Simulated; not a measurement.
# Ba2Zn2P2F6NiK2, PBEsol: a self-consistent calculation at fixed positions

Program: an electronic-structure code (development build), plane waves with its own PAW datasets. The cell is a stack of two films. It was generated, and needn't be a real material.

## Input

Lengths are in Å, energies in eV and positions fractional. Keys for the starting density, mixing and convergence are left out.

```yaml
crystal:
  lattice:
    - [4.049337, 0.038013, -0.071733]
    - [-0.038013, -4.208389, 0.023208]
    - [-0.296644, -0.095976, 16.975828]
  atoms:
    - { symbol: Ba, position: [0.051614, 0.110955, 0.148182] }
    - { symbol: Ba, position: [0.545573, 0.620419, 0.345838] }
    - { symbol: Zn, position: [0.52768, 0.118259, 0.53722] }
    - { symbol: Zn, position: [0.036414, 0.613172, 0.534333] }
    - { symbol: P, position: [0.527675, 0.597893, 0.043151] }
    - { symbol: P, position: [0.036982, 0.094737, 0.449016] }
    - { symbol: F, position: [0.532709, 0.096889, 0.247649] }
    - { symbol: F, position: [0.047095, 0.617226, 0.250582] }
    - { symbol: Ni, position: [0.840989, 0.985307, 0.790667], spin: 2.0 }
    - { symbol: F, position: [0.850531, 0.972308, 0.677804] }
    - { symbol: F, position: [0.842497, 0.959709, 0.902598] }
    - { symbol: K, position: [0.345306, 0.474288, 0.898881] }
    - { symbol: K, position: [0.353525, 0.472123, 0.681634] }
    - { symbol: F, position: [0.327998, 0.972667, 0.794884] }
    - { symbol: F, position: [0.843273, 0.455951, 0.79023] }
kpoints:
  mp_grid: { grid: [5, 4, 1], shift: [0.0, 0.5, 0.0] }
magnetization:
  spin_polarized: true
scf:
  occupations: { method: gaussian, width: 0.011 }
hamiltonian:
  pseudopotentials: { kind: paw }
  xc: pbesol
basis:
  ecutwfc: 420
```

## Result

- Free energy: -33414.9539 eV per cell, -2227.6636 eV per atom (its zero depends on the PAW datasets)
- Energy extrapolated to zero smearing: -33414.9537 eV per cell
- Valence electrons: 132
- k-points at the start of the run: 10
- Spin: collinear
- Total spin moment of the cell: about 0.0 μB

Electrons near each atom are the smooth valence density's integral over a sphere (radii in Å: Ba 1.40, Zn 1.40, P 1.39, F 0.96, Ni 1.38, K 1.40). The spheres may overlap, only waves up to 11 Å⁻¹ are summed, and the values aren't ionic charges. The spin moments are the program's own, from other spheres that don't overlap.

| Atom | Electrons | Spin moment, μB |
|---|---|---|
| Ba 1 | 7.35 | -0.03 |
| Ba 2 | 7.37 | 0.00 |
| Zn 3 | 11.07 | 0.00 |
| Zn 4 | 11.08 | -0.01 |
| P 5 | 4.06 | -0.93 |
| P 6 | 4.46 | -0.02 |
| F 7 | 6.69 | 0.00 |
| F 8 | 6.69 | 0.00 |
| Ni 9 | 17.81 | 1.56 |
| F 10 | 6.67 | 0.04 |
| F 11 | 6.67 | 0.04 |
| K 12 | 7.90 | -0.03 |
| K 13 | 7.86 | 0.00 |
| F 14 | 6.70 | 0.08 |
| F 15 | 6.69 | 0.08 |

Long-wave Fourier components of the smooth valence density, as its integral over the cell times exp(-iG·r), in electrons:

| h k l | d, Å | Re | Im |
|---|---|---|---|
| 0 0 1 | 16.967 | -8.34 | 27.1 |
| 0 0 2 | 8.484 | -22.9 | 8.24 |
| 0 0 3 | 5.656 | -27.6 | 5.59 |
| 0 0 4 | 4.242 | 19.6 | -19.3 |
| 0 1 0 | 4.208 | 15.4 | 1.93 |
| 0 1 1 | 4.094 | 4.27 | 13.4 |
| 0 1 -1 | 4.074 | 4.23 | -13.7 |
| 1 0 0 | 4.047 | 8.04 | 10.9 |
| 1 0 -1 | 3.968 | 14.9 | -5.29 |
| 1 0 1 | 3.906 | -9.98 | 10.7 |
| 0 1 2 | 3.786 | -18.7 | 1.20 |
| 0 1 -2 | 3.754 | -7.20 | -3.74 |
| 1 0 -2 | 3.703 | 0.84 | -8.99 |
| 1 0 2 | 3.604 | -14.2 | -11.4 |

This state isn't known to be the ground state.
